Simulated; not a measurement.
# HgS4Cd, a composed functional: a self-consistent calculation at fixed positions

Program: an electronic-structure code (development build), plane waves with its own PAW datasets. The cell is strained, with displaced atoms. It was generated, and needn't be a real material.

## Input

Lengths are in Å, energies in eV and positions fractional. Keys for the starting density, mixing and convergence are left out.

```yaml
crystal:
  lattice:
    - [-0.009159, -0.000915, 4.364907]
    - [5.698709, -5.741485, 2.171525]
    - [5.776007, 5.809624, -2.195809]
  atoms:
    - { symbol: Hg, position: [0.014412, 0.995348, 0.989092] }
    - { symbol: S, position: [0.451081, 0.023796, 0.285925] }
    - { symbol: S, position: [0.546404, 0.295198, 0.988486] }
    - { symbol: S, position: [0.159652, 0.990717, 0.703773] }
    - { symbol: S, position: [0.848947, 0.712904, 0.010838] }
    - { symbol: Cd, position: [0.762493, 0.508166, 0.488911] }
kpoints:
  mp_grid: { grid: [5, 3, 3], shift: [0.0, 0.0, 0.5] }
magnetization:
  spin_polarized: false
scf:
  occupations: { method: fermi_dirac }
  lower_state_search: "off"
hamiltonian:
  pseudopotentials: { kind: paw }
  xc: { exchange: r2scan, correlation: pbesol }
basis:
  ecutwfc: 500
```

## Result

- Free energy: -25742.3704 eV per cell, -4290.3951 eV per atom (its zero depends on the PAW datasets)
- Energy extrapolated to zero smearing: -25742.0682 eV per cell
- Valence electrons: 64
- k-points at the start of the run: 23
- Spin: not polarised

Electrons near each atom are the smooth valence density's integral over a sphere (radii in Å: Hg 1.40, S 1.32, Cd 1.40). The spheres may overlap, only waves up to 11 Å⁻¹ are summed, and the values aren't ionic charges.

| Atom | Electrons |
|---|---|
| Hg 1 | 18.36 |
| S 2 | 4.81 |
| S 3 | 4.81 |
| S 4 | 4.85 |
| S 5 | 4.84 |
| Cd 6 | 18.43 |

Long-wave Fourier components of the smooth valence density, as its integral over the cell times exp(-iG·r), in electrons:

| h k l | d, Å | Re | Im |
|---|---|---|---|
| 0 0 1 | 8.189 | 7.96 | -0.09 |
| 0 1 0 | 8.092 | 7.90 | 1.08 |
| 0 1 -1 | 5.775 | 30.0 | -2.59 |
| 0 1 1 | 5.737 | 29.4 | 2.11 |
| 0 0 2 | 4.094 | 31.5 | 3.86 |
| 1 0 -1 | 4.085 | 9.40 | -17.7 |
| 1 1 -1 | 4.083 | 14.7 | 12.9 |
| 1 0 0 | 4.082 | 13.4 | 14.2 |
| 1 1 0 | 4.074 | 10.1 | -15.6 |
| 0 2 0 | 4.046 | 31.4 | -1.06 |
| 0 1 -2 | 3.663 | -9.29 | 2.06 |
| 0 1 2 | 3.644 | -7.13 | 0.96 |
| 0 2 -1 | 3.637 | -6.43 | 2.77 |
| 0 2 1 | 3.618 | -9.77 | 2.77 |

This state isn't known to be the ground state.
